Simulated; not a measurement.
# Nd2Ni4, PBE: a self-consistent calculation at fixed positions

Program: an electronic-structure code (development build), plane waves with its own PAW datasets. The cell is a known structure type with other elements put in, at an estimated volume. It was generated, and needn't be a real material.

## Input

Lengths are in Å, energies in eV and positions fractional. Keys for the starting density, mixing and convergence are left out.

```yaml
crystal:
  lattice:
    - [0.0, 3.775416, 3.775416]
    - [3.775416, 0.0, 3.775416]
    - [3.775416, 3.775416, 0.0]
  atoms:
    - { symbol: Nd, position: [0.0, 0.0, 0.0] }
    - { symbol: Nd, position: [0.25, 0.25, 0.25] }
    - { symbol: Ni, position: [0.625, 0.625, 0.625] }
    - { symbol: Ni, position: [0.125, 0.625, 0.625] }
    - { symbol: Ni, position: [0.625, 0.625, 0.125] }
    - { symbol: Ni, position: [0.625, 0.125, 0.625] }
kpoints:
  mp_grid: { grid: [4, 4, 4], shift: [0.0, 0.0, 0.0] }
magnetization:
  spin_polarized: false
scf:
  occupations: { method: gaussian, width: 0.0656 }
  lower_state_search: "off"
hamiltonian:
  pseudopotentials: { kind: paw }
  xc: pbe
basis:
  ecutwfc: 420
```

## Result

- Free energy: -38019.0661 eV per cell, -6336.5110 eV per atom (its zero depends on the PAW datasets)
- Energy extrapolated to zero smearing: -38019.0220 eV per cell
- Valence electrons: 100
- k-points at the start of the run: 8
- Spin: not polarised

Electrons near each atom are the smooth valence density's integral over a sphere (radii in Å: Nd 1.40, Ni 1.38). The spheres may overlap, only waves up to 11 Å⁻¹ are summed, and the values aren't ionic charges.

| Atom | Electrons |
|---|---|
| Nd 1 | 11.75 |
| Nd 2 | 11.75 |
| Ni 3 | 17.48 |
| Ni 4 | 17.48 |
| Ni 5 | 17.48 |
| Ni 6 | 17.48 |

Long-wave Fourier components of the smooth valence density, as its integral over the cell times exp(-iG·r), in electrons:

| h k l | d, Å | Re | Im |
|---|---|---|---|
| 1 1 1 | 4.359 | -12.7 | -12.7 |
| 0 0 1 | 4.359 | -12.7 | 12.7 |
| 0 1 0 | 4.359 | -12.7 | 12.7 |
| 1 0 0 | 4.359 | -12.7 | 12.7 |
| 1 1 2 | 2.670 | 11.0 | 0.00 |
| 1 2 1 | 2.670 | 11.0 | 0.00 |
| 1 -1 0 | 2.670 | 11.0 | 0.00 |
| 2 1 1 | 2.670 | 11.0 | 0.00 |
| 0 1 -1 | 2.670 | 11.0 | 0.00 |
| 1 0 -1 | 2.670 | 11.0 | 0.00 |
| 0 1 2 | 2.277 | 20.5 | 20.5 |
| 0 2 1 | 2.277 | 20.5 | 20.5 |
| 1 0 2 | 2.277 | 20.5 | 20.5 |
| 1 1 -1 | 2.277 | 20.5 | -20.5 |

This state isn't known to be the ground state.
